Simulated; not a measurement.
# Sn4Ce2Li2, r2SCAN: a self-consistent calculation at fixed positions

Program: an electronic-structure code (development build), plane waves with its own PAW datasets. The cell is disordered. It was generated, and needn't be a real material.

## Input

Lengths are in Å, energies in eV and positions fractional. Keys for the starting density, mixing and convergence are left out.

```yaml
crystal:
  lattice:
    - [5.690181, -0.499739, -0.565123]
    - [-1.211106, 5.447785, 0.334556]
    - [0.323148, -0.063884, 6.126973]
  atoms:
    - { symbol: Sn, position: [0.96238, 0.404627, 0.046939] }
    - { symbol: Sn, position: [0.34723, 0.628435, 0.848096] }
    - { symbol: Ce, position: [0.981864, 0.015115, 0.388698] }
    - { symbol: Ce, position: [0.276475, 0.10027, 0.903595] }
    - { symbol: Sn, position: [0.743172, 0.999276, 0.814533] }
    - { symbol: Sn, position: [0.720567, 0.521873, 0.726336] }
    - { symbol: Li, position: [0.692616, 0.443476, 0.332553] }
    - { symbol: Li, position: [0.23216, 0.621138, 0.435476] }
kpoints:
  mp_grid: { grid: [4, 4, 3], shift: [0.5, 0.0, 0.0] }
magnetization:
  spin_polarized: false
scf:
  occupations: { method: fermi_dirac }
  lower_state_search: standard
hamiltonian:
  pseudopotentials: { kind: paw }
  xc: r2scan
basis:
  ecutwfc: 500
```

## Result

- Free energy: -37739.5317 eV per cell, -4717.4415 eV per atom (its zero depends on the PAW datasets)
- Energy extrapolated to zero smearing: -37739.2975 eV per cell
- Valence electrons: 86
- k-points at the start of the run: 24
- Spin: not polarised

Electrons near each atom are the smooth valence density's integral over a sphere (radii in Å: Sn 1.40, Ce 1.40, Li 1.40). The spheres may overlap, only waves up to 11 Å⁻¹ are summed, and the values aren't ionic charges.

| Atom | Electrons |
|---|---|
| Sn 1 | 12.78 |
| Sn 2 | 12.84 |
| Ce 3 | 9.39 |
| Ce 4 | 9.61 |
| Sn 5 | 12.72 |
| Sn 6 | 12.68 |
| Li 7 | 2.91 |
| Li 8 | 2.69 |

Long-wave Fourier components of the smooth valence density, as the integral over the cell of the density times exp(-iG·r), in electrons:

| h k l | d, Å | Re | Im |
|---|---|---|---|
| 0 0 1 | 6.128 | 18.4 | 25.5 |
| 1 0 0 | 5.462 | 8.59 | 8.43 |
| 0 1 0 | 5.322 | -5.98 | -1.68 |
| 1 -1 0 | 4.570 | -0.14 | 8.88 |
| 1 0 -1 | 4.151 | 6.60 | 9.14 |
| 0 1 1 | 4.070 | -12.1 | -7.94 |
| 1 0 1 | 4.008 | -6.07 | -19.4 |
| 0 1 -1 | 3.968 | 2.63 | -2.61 |
| 1 -1 -1 | 3.757 | -7.39 | 6.09 |
| 1 -1 1 | 3.576 | -14.6 | 10.3 |
| 1 1 0 | 3.338 | 6.73 | -8.84 |
| 0 0 2 | 3.064 | -6.82 | 18.6 |
| 1 1 -1 | 2.938 | -7.15 | -6.06 |
| 1 1 1 | 2.924 | -9.32 | -1.77 |

This state isn't known to be the ground state. Spin polarisation was switched off, and a magnetic state may lie much lower.
